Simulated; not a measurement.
# CuCrS2, HSE06: a self-consistent calculation at fixed positions

Program: an electronic-structure code (development build), plane waves with its own PAW datasets. The cell is strained, with displaced atoms. It was generated, and needn't be a real material.

## Input

Lengths are in Å, energies in eV and positions fractional. Keys for the starting density, mixing and convergence are left out.

```yaml
crystal:
  lattice:
    - [1.803968, 3.08431, 0.03494]
    - [-1.732106, 3.04282, 0.037417]
    - [-0.02838, -1.967731, 6.234006]
  atoms:
    - { symbol: Cu, position: [0.179582, 0.110209, 0.453397], spin: 1.0 }
    - { symbol: Cr, position: [0.033484, 0.933567, 0.962996], spin: -3.0 }
    - { symbol: S, position: [0.228289, 0.318947, 0.772668] }
    - { symbol: S, position: [0.688353, 0.757879, 0.195977] }
kpoints:
  mp_grid: { grid: [6, 6, 3], shift: [0, 0, 0] }
magnetization:
  spin_polarized: true
scf:
  occupations: { method: fermi_dirac }
hamiltonian:
  pseudopotentials: { kind: paw }
  xc: hse06
basis:
  ecutwfc: 420
```

## Result

- Free energy: -11808.0226 eV per cell, -2952.0057 eV per atom (its zero depends on the PAW datasets)
- Energy extrapolated to zero smearing: -11808.0224 eV per cell
- Valence electrons: 45
- k-points at the start of the run: 56
- Spin: collinear
- Total spin moment of the cell: about -3.0 μB

Electrons near each atom are the smooth valence density's integral over a sphere (radii in Å: Cu 1.40, Cr 1.40, S 1.32). The spheres may overlap, only waves up to 11 Å⁻¹ are summed, and the values aren't ionic charges. The spin moments are the program's own, from other spheres that don't overlap.

| Atom | Electrons | Spin moment, μB |
|---|---|---|
| Cu 1 | 18.65 | 0.01 |
| Cr 2 | 13.50 | -2.57 |
| S 3 | 5.82 | 0.06 |
| S 4 | 5.44 | 0.05 |

Long-wave Fourier components of the smooth valence density, as the integral over the cell of the density times exp(-iG·r), in electrons:

| h k l | d, Å | Re | Im |
|---|---|---|---|
| 0 0 1 | 6.257 | -2.43 | -1.99 |
| 0 0 2 | 3.128 | 16.0 | 11.5 |
| 1 0 0 | 3.057 | 14.8 | -15.5 |
| 1 1 -1 | 3.011 | 17.3 | 12.3 |
| 0 1 0 | 2.999 | 18.7 | -5.34 |
| 1 1 0 | 2.932 | 0.55 | -12.2 |
| 1 0 -1 | 2.929 | 1.12 | 9.46 |
| 0 1 -1 | 2.873 | -3.62 | 15.3 |
| 1 0 1 | 2.595 | 2.71 | 11.6 |
| 0 1 1 | 2.562 | -2.46 | 9.86 |
| 1 1 -2 | 2.537 | 1.63 | -11.8 |
| 1 1 1 | 2.401 | 4.91 | 16.2 |
| 1 0 -2 | 2.375 | 3.13 | -17.8 |
| 0 1 -2 | 2.343 | 10.7 | -12.2 |

This state isn't known to be the ground state. A hybrid can settle in a wrong state on a partly filled d or f shell, so these values are doubtful.
